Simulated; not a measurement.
# As3Sc5Pd4, a composed functional: a self-consistent calculation at fixed positions

Program: an electronic-structure code (development build), plane waves with its own PAW datasets. The cell is a crystal's, with a point defect. It was generated, and needn't be a real material.

## Input

Lengths are in Å, energies in eV and positions fractional. Keys for the starting density, mixing and convergence are left out.

```yaml
crystal:
  lattice:
    - [-0.020314, 0.006697, 3.749118]
    - [5.376501, -5.533518, 1.837304]
    - [5.475406, 5.61211, -1.89334]
  atoms:
    - { symbol: As, position: [0.234231, 0.810585, 0.314477] }
    - { symbol: As, position: [0.063445, 0.689567, 0.825788] }
    - { symbol: As, position: [0.764057, 0.176198, 0.686608] }
    - { symbol: Sc, position: [0.390709, 0.933615, 0.691643] }
    - { symbol: Sc, position: [0.307261, 0.30086, 0.926925] }
    - { symbol: Sc, position: [0.60742, 0.079121, 0.308674] }
    - { symbol: Sc, position: [0.65644, 0.692773, 0.062467] }
    - { symbol: Pd, position: [0.098451, 0.296891, 0.517526] }
    - { symbol: Pd, position: [0.403288, 0.484079, 0.29761] }
    - { symbol: Pd, position: [0.859008, 0.713888, 0.479433] }
    - { symbol: Pd, position: [0.580551, 0.511782, 0.695763] }
    - { symbol: Sc, position: [0.011911, 0.002486, 0.012999] }
kpoints:
  mp_grid: { grid: [5, 3, 3], shift: [0.5, 0.0, 0.5] }
magnetization:
  spin_polarized: false
scf:
  occupations: { method: fermi_dirac }
  lower_state_search: "off"
hamiltonian:
  pseudopotentials: { kind: paw }
  xc: { exchange: r2scan, correlation: pbe }
basis:
  ecutwfc: 500
```

## Result

- Free energy: -53245.1096 eV per cell, -4437.0925 eV per atom (its zero depends on the PAW datasets)
- Energy extrapolated to zero smearing: -53245.0012 eV per cell
- Valence electrons: 172
- k-points at the start of the run: 23
- Spin: not polarised

Electrons near each atom are the smooth valence density's integral over a sphere (radii in Å: As 1.40, Sc 1.40, Pd 1.40). The spheres may overlap, only waves up to 11 Å⁻¹ are summed, and the values aren't ionic charges.

| Atom | Electrons |
|---|---|
| As 1 | 14.53 |
| As 2 | 14.46 |
| As 3 | 14.52 |
| Sc 4 | 9.55 |
| Sc 5 | 9.38 |
| Sc 6 | 9.42 |
| Sc 7 | 9.54 |
| Pd 8 | 17.37 |
| Pd 9 | 17.20 |
| Pd 10 | 17.46 |
| Pd 11 | 17.41 |
| Sc 12 | 9.59 |

Long-wave Fourier components of the smooth valence density, as its integral over the cell times exp(-iG·r), in electrons:

| h k l | d, Å | Re | Im |
|---|---|---|---|
| 0 0 1 | 7.833 | -27.6 | 11.7 |
| 0 1 0 | 7.722 | -14.7 | 12.3 |
| 0 1 -1 | 5.576 | -2.47 | 9.15 |
| 0 1 1 | 5.425 | 21.0 | 1.79 |
| 0 0 2 | 3.917 | -12.1 | 8.68 |
| 0 2 0 | 3.861 | -15.4 | -8.33 |
| 1 0 0 | 3.557 | -1.40 | -4.23 |
| 1 0 -1 | 3.555 | 11.1 | -13.8 |
| 1 1 -1 | 3.550 | -0.25 | 5.56 |
| 0 1 -2 | 3.532 | 18.4 | -0.40 |
| 1 1 0 | 3.532 | 11.3 | 9.40 |
| 0 2 -1 | 3.501 | -0.49 | 0.57 |
| 0 1 2 | 3.455 | -8.37 | -8.91 |
| 0 2 1 | 3.426 | 20.9 | -10.9 |

This state isn't known to be the ground state.
